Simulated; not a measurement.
# Cs2C4Hf2N4, r2SCAN: a self-consistent calculation at fixed positions

Program: an electronic-structure code (development build), plane waves with its own PAW datasets. The cell is a known structure type with other elements put in, then strained and with its atoms displaced. It was generated, and needn't be a real material.

## Input

Lengths are in Å, energies in eV and positions fractional. Keys for the starting density, mixing and convergence are left out.

```yaml
crystal:
  lattice:
    - [0.005936, 4.144081, 0.002897]
    - [3.677232, -2.066783, -0.003269]
    - [0.704529, -0.012541, -19.404935]
  atoms:
    - { symbol: Cs, position: [0.960605, 0.992817, 0.247934] }
    - { symbol: Cs, position: [0.029575, 0.988935, 0.750393] }
    - { symbol: C, position: [0.794293, 0.383712, 0.89061] }
    - { symbol: C, position: [0.418996, 0.616799, 0.60693] }
    - { symbol: C, position: [0.199913, 0.616637, 0.108648] }
    - { symbol: C, position: [0.587877, 0.383758, 0.393855] }
    - { symbol: Hf, position: [0.491769, 0.495179, 0.500173] }
    - { symbol: Hf, position: [0.005171, 0.491685, 0.00047] }
    - { symbol: "N", position: [0.693535, 0.316615, 0.827936] }
    - { symbol: "N", position: [0.364204, 0.682857, 0.670249] }
    - { symbol: "N", position: [0.307371, 0.679868, 0.172148] }
    - { symbol: "N", position: [0.627027, 0.326041, 0.327896] }
kpoints:
  mp_grid: { grid: [5, 5, 1], shift: [0.5, 0.0, 0.0] }
magnetization:
  spin_polarized: false
scf:
  occupations: { method: fermi_dirac }
  lower_state_search: "off"
hamiltonian:
  pseudopotentials: { kind: paw }
  xc: r2scan
basis:
  ecutwfc: 500
```

## Result

- Free energy: -45376.3393 eV per cell, -3781.3616 eV per atom (its zero depends on the PAW datasets)
- Energy extrapolated to zero smearing: -45376.1618 eV per cell
- Valence electrons: 106
- k-points at the start of the run: 13
- Spin: not polarised

Electrons near each atom are the smooth valence density's integral over a sphere (radii in Å: Cs 1.40, C 1.06, Hf 1.40, N 1.02). The spheres may overlap, only waves up to 11 Å⁻¹ are summed, and the values aren't ionic charges.

| Atom | Electrons |
|---|---|
| Cs 1 | 6.76 |
| Cs 2 | 6.76 |
| C 3 | 4.19 |
| C 4 | 4.11 |
| C 5 | 4.14 |
| C 6 | 4.04 |
| Hf 7 | 23.68 |
| Hf 8 | 23.63 |
| N 9 | 5.06 |
| N 10 | 4.99 |
| N 11 | 5.02 |
| N 12 | 4.94 |

Long-wave Fourier components of the smooth valence density, as its integral over the cell times exp(-iG·r), in electrons:

| h k l | d, Å | Re | Im |
|---|---|---|---|
| 0 0 1 | 19.405 | 0.00 | -0.05 |
| 0 0 2 | 9.702 | 26.0 | -0.43 |
| 0 0 3 | 6.468 | -0.58 | -0.02 |
| 0 0 4 | 4.851 | 36.4 | -0.20 |
| 0 0 5 | 3.881 | 0.66 | -0.47 |
| 0 1 0 | 3.678 | -44.8 | -1.03 |
| 0 1 1 | 3.638 | 0.24 | -0.24 |
| 1 0 0 | 3.615 | -2.81 | -1.35 |
| 1 -1 0 | 3.606 | -3.02 | 1.59 |
| 0 1 -1 | 3.589 | 0.17 | -0.77 |
| 1 0 1 | 3.565 | 42.8 | 0.46 |
| 1 -1 -1 | 3.558 | -42.8 | 1.53 |
| 1 0 -1 | 3.543 | 45.1 | 0.36 |
| 1 -1 1 | 3.533 | -44.7 | 0.94 |

This state isn't known to be the ground state.
